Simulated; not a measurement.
# Mo2Tl4, a composed functional: a self-consistent calculation at fixed positions

Program: an electronic-structure code (development build), plane waves with its own PAW datasets. The cell is a known structure type with other elements put in, at an estimated volume. It was generated, and needn't be a real material.

## Input

Lengths are in Å, energies in eV and positions fractional. Keys for the starting density, mixing and convergence are left out.

```yaml
crystal:
  lattice:
    - [-3.10958551, 3.10958551, 2.66002774]
    - [3.10958551, -3.10958551, 2.66002774]
    - [3.10958551, 3.10958551, -2.66002774]
  atoms:
    - { symbol: Mo, position: [0.25, 0.25, 0.0] }
    - { symbol: Mo, position: [0.75, 0.75, 0.0] }
    - { symbol: Tl, position: [0.6529, 0.1529, 0.8058] }
    - { symbol: Tl, position: [0.1529, 0.3471, 0.5] }
    - { symbol: Tl, position: [0.3471, 0.8471, 0.1942] }
    - { symbol: Tl, position: [0.8471, 0.6529, 0.5] }
kpoints:
  mp_grid: { grid: [5, 5, 4], shift: [0.5, 0.5, 0.5] }
magnetization:
  spin_polarized: false
scf:
  occupations: { method: cold, width: 0.0316 }
  lower_state_search: "off"
hamiltonian:
  pseudopotentials: { kind: paw }
  xc: { exchange: rpbe, correlation: pbe }
basis:
  ecutwfc: 420
```

## Result

- Free energy: -55753.7630 eV per cell, -9292.2938 eV per atom (its zero depends on the PAW datasets)
- Energy extrapolated to zero smearing: -55753.7629 eV per cell
- Valence electrons: 80
- k-points at the start of the run: 30
- Spin: not polarised

Electrons near each atom are the smooth valence density's integral over a sphere (radii in Å: Mo 1.40, Tl 1.40). The spheres may overlap, only waves up to 11 Å⁻¹ are summed, and the values aren't ionic charges.

| Atom | Electrons |
|---|---|
| Mo 1 | 13.14 |
| Mo 2 | 13.14 |
| Tl 3 | 11.75 |
| Tl 4 | 11.75 |
| Tl 5 | 11.75 |
| Tl 6 | 11.75 |

Long-wave Fourier components of the smooth valence density, as its integral over the cell times exp(-iG·r), in electrons:

| h k l | d, Å | Re | Im |
|---|---|---|---|
| 0 0 1 | 4.398 | 8.64 | 0.00 |
| 1 -1 0 | 4.398 | 8.65 | 0.00 |
| 1 -1 1 | 3.110 | 6.28 | 0.00 |
| 1 -1 -1 | 3.110 | 6.28 | 0.00 |
| 1 1 -1 | 2.660 | 10.4 | 0.00 |
| 0 1 1 | 2.465 | 16.6 | 0.00 |
| 0 1 -2 | 2.465 | -16.6 | 0.00 |
| 1 0 1 | 2.465 | -16.6 | 0.00 |
| 1 0 -2 | 2.465 | 16.6 | 0.00 |
| 1 -2 0 | 2.465 | -16.6 | 0.00 |
| 1 -2 1 | 2.465 | 16.6 | 0.00 |
| 2 -1 0 | 2.465 | 16.6 | 0.00 |
| 2 -1 -1 | 2.465 | -16.6 | 0.00 |
| 0 2 -1 | 2.276 | -17.0 | 0.00 |

This state isn't known to be the ground state.
